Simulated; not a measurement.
# S4GeHgCu2, r2SCAN: a self-consistent calculation at fixed positions

Program: an electronic-structure code (development build), plane waves with its own PAW datasets. The cell is strained, with displaced atoms. It was generated, and needn't be a real material.

## Input

Lengths are in Å, energies in eV and positions fractional. Keys for the starting density, mixing and convergence are left out.

```yaml
crystal:
  lattice:
    - [-0.045042, 5.555332, 0.013025]
    - [5.551486, -0.045042, -0.007521]
    - [2.760447, 2.742633, -5.368049]
  atoms:
    - { symbol: S, position: [0.388207, 0.406204, 0.737034] }
    - { symbol: S, position: [0.604417, 0.135631, 0.271376] }
    - { symbol: S, position: [0.861088, 0.85686, 0.744954] }
    - { symbol: S, position: [0.140977, 0.602516, 0.26258] }
    - { symbol: Ge, position: [0.509691, 0.499382, 0.994385] }
    - { symbol: Hg, position: [0.007247, 0.001989, 0.005111] }
    - { symbol: Cu, position: [0.760984, 0.258822, 0.504066] }
    - { symbol: Cu, position: [0.264294, 0.75568, 0.494371] }
kpoints:
  mp_grid: { grid: [4, 4, 4], shift: [0.5, 0.0, 0.5] }
magnetization:
  spin_polarized: false
scf:
  occupations: { method: fermi_dirac }
  lower_state_search: "off"
hamiltonian:
  pseudopotentials: { kind: paw }
  xc: r2scan
basis:
  ecutwfc: 500
```

## Result

- Free energy: -35019.2613 eV per cell, -4377.4077 eV per atom (its zero depends on the PAW datasets)
- Energy extrapolated to zero smearing: -35019.2595 eV per cell
- Valence electrons: 96
- k-points at the start of the run: 32
- Spin: not polarised

Electrons near each atom are the smooth valence density's integral over a sphere (radii in Å: S 1.32, Ge 1.40, Hg 1.40, Cu 1.40). The spheres may overlap, only waves up to 11 Å⁻¹ are summed, and the values aren't ionic charges.

| Atom | Electrons |
|---|---|
| S 1 | 5.43 |
| S 2 | 5.40 |
| S 3 | 5.42 |
| S 4 | 5.41 |
| Ge 5 | 13.07 |
| Hg 6 | 18.62 |
| Cu 7 | 18.59 |
| Cu 8 | 18.67 |

Long-wave Fourier components of the smooth valence density, as the integral over the cell of the density times exp(-iG·r), in electrons:

| h k l | d, Å | Re | Im |
|---|---|---|---|
| 0 0 1 | 5.371 | -7.09 | -0.27 |
| 1 0 0 | 4.943 | 3.15 | -0.20 |
| 0 1 1 | 4.937 | 4.53 | -1.19 |
| 0 1 0 | 4.926 | 2.84 | 0.11 |
| 1 0 1 | 4.925 | 3.16 | -0.73 |
| 1 -1 0 | 3.959 | -6.34 | 0.39 |
| 1 1 1 | 3.895 | -6.19 | 1.74 |
| 1 -1 -1 | 3.195 | 53.2 | -13.5 |
| 1 -1 1 | 3.179 | 52.9 | 9.26 |
| 1 1 0 | 3.155 | 52.2 | 6.11 |
| 1 1 2 | 3.151 | 51.7 | -16.0 |
| 1 0 -1 | 3.016 | 5.29 | 0.57 |
| 0 1 2 | 3.013 | 2.04 | -1.50 |
| 0 1 -1 | 3.005 | 3.48 | 0.94 |

This state isn't known to be the ground state.
